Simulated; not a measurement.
# Zn4As2O10, a composed functional: a self-consistent calculation at fixed positions

Program: an electronic-structure code (development build), plane waves with its own PAW datasets. The cell is strained, with displaced atoms. It was generated, and needn't be a real material.

## Input

Lengths are in Å, energies in eV and positions fractional. Keys for the starting density, mixing and convergence are left out.

```yaml
crystal:
  lattice:
    - [5.963314, -0.021258, -0.030994]
    - [1.543678, 6.61095, 0.087689]
    - [-0.255708, -1.356007, 5.56805]
  atoms:
    - { symbol: Zn, position: [0.748645, 0.488917, 0.388069] }
    - { symbol: Zn, position: [0.258218, 0.490996, 0.605853] }
    - { symbol: Zn, position: [0.261326, 0.193662, 0.020435] }
    - { symbol: Zn, position: [0.733693, 0.81043, 0.982507] }
    - { symbol: As, position: [0.747558, 0.281404, 0.827787] }
    - { symbol: As, position: [0.246004, 0.728892, 0.169053] }
    - { symbol: O, position: [0.027518, 0.141061, 0.762651] }
    - { symbol: O, position: [0.965777, 0.85696, 0.227212] }
    - { symbol: O, position: [0.610943, 0.128915, 0.94512] }
    - { symbol: O, position: [0.387534, 0.874795, 0.056725] }
    - { symbol: O, position: [0.616531, 0.336981, 0.58427] }
    - { symbol: O, position: [0.388153, 0.671992, 0.422361] }
    - { symbol: O, position: [0.256094, 0.505847, 0.951999] }
    - { symbol: O, position: [0.749765, 0.502173, 0.047395] }
    - { symbol: O, position: [0.111171, 0.298259, 0.362276] }
    - { symbol: O, position: [0.893638, 0.699538, 0.647577] }
kpoints:
  mp_grid: { grid: [3, 3, 3], shift: [0.5, 0.0, 0.0] }
magnetization:
  spin_polarized: false
scf:
  occupations: { method: fermi_dirac }
  lower_state_search: "off"
hamiltonian:
  pseudopotentials: { kind: paw }
  xc:
    exchange: { pbe: { weight: 1.0, kappa: 0.867, mu: 0.1264 } }
    correlation: pbesol
basis:
  ecutwfc: 420
```

## Result

- Free energy: -28363.9372 eV per cell, -1772.7461 eV per atom (its zero depends on the PAW datasets)
- Energy extrapolated to zero smearing: -28363.7554 eV per cell
- Valence electrons: 138
- k-points at the start of the run: 14
- Spin: not polarised

Electrons near each atom are the smooth valence density's integral over a sphere (radii in Å: Zn 1.40, As 1.40, O 0.95). The spheres may overlap, only waves up to 11 Å⁻¹ are summed, and the values aren't ionic charges.

| Atom | Electrons |
|---|---|
| Zn 1 | 11.43 |
| Zn 2 | 11.47 |
| Zn 3 | 11.29 |
| Zn 4 | 11.41 |
| As 5 | 16.61 |
| As 6 | 16.52 |
| O 7 | 5.64 |
| O 8 | 5.68 |
| O 9 | 5.73 |
| O 10 | 5.77 |
| O 11 | 5.82 |
| O 12 | 5.71 |
| O 13 | 5.75 |
| O 14 | 5.74 |
| O 15 | 5.43 |
| O 16 | 5.39 |

Long-wave Fourier components of the smooth valence density, as its integral over the cell times exp(-iG·r), in electrons:

| h k l | d, Å | Re | Im |
|---|---|---|---|
| 0 1 0 | 6.451 | -23.4 | -0.92 |
| 1 0 0 | 5.812 | 0.24 | 0.16 |
| 0 0 1 | 5.586 | 22.4 | 0.03 |
| 1 1 0 | 4.881 | 11.3 | -0.56 |
| 0 1 -1 | 4.783 | -1.30 | 2.43 |
| 1 0 1 | 4.032 | -21.6 | -0.19 |
| 1 1 -1 | 4.023 | 1.86 | 0.14 |
| 1 0 -1 | 4.023 | 10.1 | 0.78 |
| 1 -1 0 | 3.913 | -5.39 | -0.86 |
| 0 1 1 | 3.822 | 47.2 | 0.79 |
| 1 -1 1 | 3.433 | -9.31 | -0.09 |
| 1 1 1 | 3.405 | -22.2 | 0.64 |
| 0 2 0 | 3.225 | -20.0 | 3.46 |
| 1 2 0 | 3.125 | -19.5 | 0.25 |

This state isn't known to be the ground state.
